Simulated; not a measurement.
# Sn4Ti2, PBE: a self-consistent calculation at fixed positions

Program: an electronic-structure code (development build), plane waves with its own PAW datasets. The cell is a known structure type with other elements put in, at an estimated volume. It was generated, and needn't be a real material.

## Input

Lengths are in Å, energies in eV and positions fractional. Keys for the starting density, mixing and convergence are left out.

```yaml
crystal:
  lattice:
    - [-3.25692587, 3.25692587, 2.79230832]
    - [3.25692587, -3.25692587, 2.79230832]
    - [3.25692587, 3.25692587, -2.79230832]
  atoms:
    - { symbol: Sn, position: [0.658, 0.158, 0.816] }
    - { symbol: Sn, position: [0.158, 0.342, 0.5] }
    - { symbol: Sn, position: [0.342, 0.842, 0.184] }
    - { symbol: Sn, position: [0.842, 0.658, 0.5] }
    - { symbol: Ti, position: [0.25, 0.25, 0.0] }
    - { symbol: Ti, position: [0.75, 0.75, 0.0] }
kpoints:
  mp_grid: { grid: [4, 4, 4], shift: [0.0, 0.0, 0.0] }
magnetization:
  spin_polarized: true
  magnetic_field: 16.22
scf:
  occupations: { method: fermi_dirac, width: 0.0134 }
hamiltonian:
  pseudopotentials: { kind: paw }
  xc: pbe
basis:
  ecutwfc: 420
```

## Result

- Free energy: -29096.6174 eV per cell, -4849.4362 eV per atom (its zero depends on the PAW datasets)
- Energy extrapolated to zero smearing: -29096.6158 eV per cell
- Valence electrons: 80
- k-points at the start of the run: 13
- Spin: collinear
- Total spin moment of the cell: about 0.7 μB

Electrons near each atom are the smooth valence density's integral over a sphere (radii in Å: Sn 1.40, Ti 1.40). The spheres may overlap, only waves up to 11 Å⁻¹ are summed, and the values aren't ionic charges. The spin moments are the program's own, from other spheres that don't overlap.

| Atom | Electrons | Spin moment, μB |
|---|---|---|
| Sn 1 | 12.41 | 0.00 |
| Sn 2 | 12.41 | 0.00 |
| Sn 3 | 12.41 | 0.00 |
| Sn 4 | 12.41 | 0.00 |
| Ti 5 | 11.11 | 0.28 |
| Ti 6 | 11.11 | 0.28 |

Long-wave Fourier components of the smooth valence density, as its integral over the cell times exp(-iG·r), in electrons:

| h k l | d, Å | Re | Im |
|---|---|---|---|
| 0 0 1 | 4.606 | 6.16 | 0.00 |
| 1 -1 0 | 4.606 | 6.16 | 0.00 |
| 1 -1 1 | 3.257 | 1.54 | 0.00 |
| 1 -1 -1 | 3.257 | 1.54 | 0.00 |
| 1 1 -1 | 2.792 | 17.0 | 0.00 |
| 2 -1 -1 | 2.583 | -21.7 | 0.00 |
| 0 1 1 | 2.583 | 21.7 | 0.00 |
| 0 1 -2 | 2.583 | -21.7 | 0.00 |
| 1 0 1 | 2.583 | -21.7 | 0.00 |
| 1 0 -2 | 2.583 | 21.7 | 0.00 |
| 1 -2 0 | 2.583 | -21.7 | 0.00 |
| 1 -2 1 | 2.583 | 21.7 | 0.00 |
| 2 -1 0 | 2.583 | 21.7 | 0.00 |
| 0 2 -1 | 2.388 | -19.4 | 0.00 |

This state isn't known to be the ground state.
